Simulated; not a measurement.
# In2SnAl2, PBE: a self-consistent calculation at fixed positions

Program: an electronic-structure code (development build), plane waves with its own PAW datasets. The cell is a known structure type with other elements put in, then strained and with its atoms displaced. It was generated, and needn't be a real material.

## Input

Lengths are in Å, energies in eV and positions fractional. Keys for the starting density, mixing and convergence are left out.

```yaml
crystal:
  lattice:
    - [-0.035775, 4.465217, 0.078053]
    - [4.447935, -0.035775, 0.031509]
    - [2.165515, 2.114236, -5.755348]
  atoms:
    - { symbol: In, position: [0.364757, 0.320456, 0.250581] }
    - { symbol: In, position: [0.608222, 0.606465, 0.79786] }
    - { symbol: Sn, position: [0.005096, 0.974084, 0.046172] }
    - { symbol: Al, position: [0.704752, 0.248359, 0.468208] }
    - { symbol: Al, position: [0.259478, 0.790096, 0.517373] }
kpoints:
  mp_grid: { grid: [4, 4, 3], shift: [0.5, 0.0, 0.0] }
magnetization:
  spin_polarized: false
scf:
  occupations: { method: fermi_dirac }
  lower_state_search: "off"
hamiltonian:
  pseudopotentials: { kind: paw }
  xc: pbe
basis:
  ecutwfc: 420
```

## Result

- Free energy: -18292.3141 eV per cell, -3658.4628 eV per atom (its zero depends on the PAW datasets)
- Energy extrapolated to zero smearing: -18292.2755 eV per cell
- Valence electrons: 46
- k-points at the start of the run: 24
- Spin: not polarised

Electrons near each atom are the smooth valence density's integral over a sphere (radii in Å: In 1.40, Sn 1.40, Al 1.40). The spheres may overlap, only waves up to 11 Å⁻¹ are summed, and the values aren't ionic charges.

| Atom | Electrons |
|---|---|
| In 1 | 11.88 |
| In 2 | 11.58 |
| Sn 3 | 12.07 |
| Al 4 | 2.14 |
| Al 5 | 2.13 |

Long-wave Fourier components of the smooth valence density, as its integral over the cell times exp(-iG·r), in electrons:

| h k l | d, Å | Re | Im |
|---|---|---|---|
| 0 0 1 | 5.807 | 10.7 | -4.01 |
| 1 0 0 | 4.215 | -3.99 | -1.54 |
| 0 1 0 | 4.173 | -1.16 | -1.10 |
| 0 1 1 | 4.133 | -7.04 | -2.52 |
| 1 0 1 | 4.118 | -4.53 | -2.05 |
| 1 -1 0 | 3.176 | 22.7 | -4.22 |
| 1 1 1 | 3.125 | 22.3 | 1.09 |
| 1 0 -1 | 2.976 | 16.3 | 4.07 |
| 0 1 -1 | 2.941 | 16.5 | 7.27 |
| 0 0 2 | 2.904 | -6.04 | -0.02 |
| 0 1 2 | 2.899 | 12.9 | -3.56 |
| 1 0 2 | 2.875 | 12.9 | -6.11 |
| 1 -1 -1 | 2.804 | 12.2 | 0.91 |
| 1 1 0 | 2.792 | 6.84 | 0.58 |

This state isn't known to be the ground state.
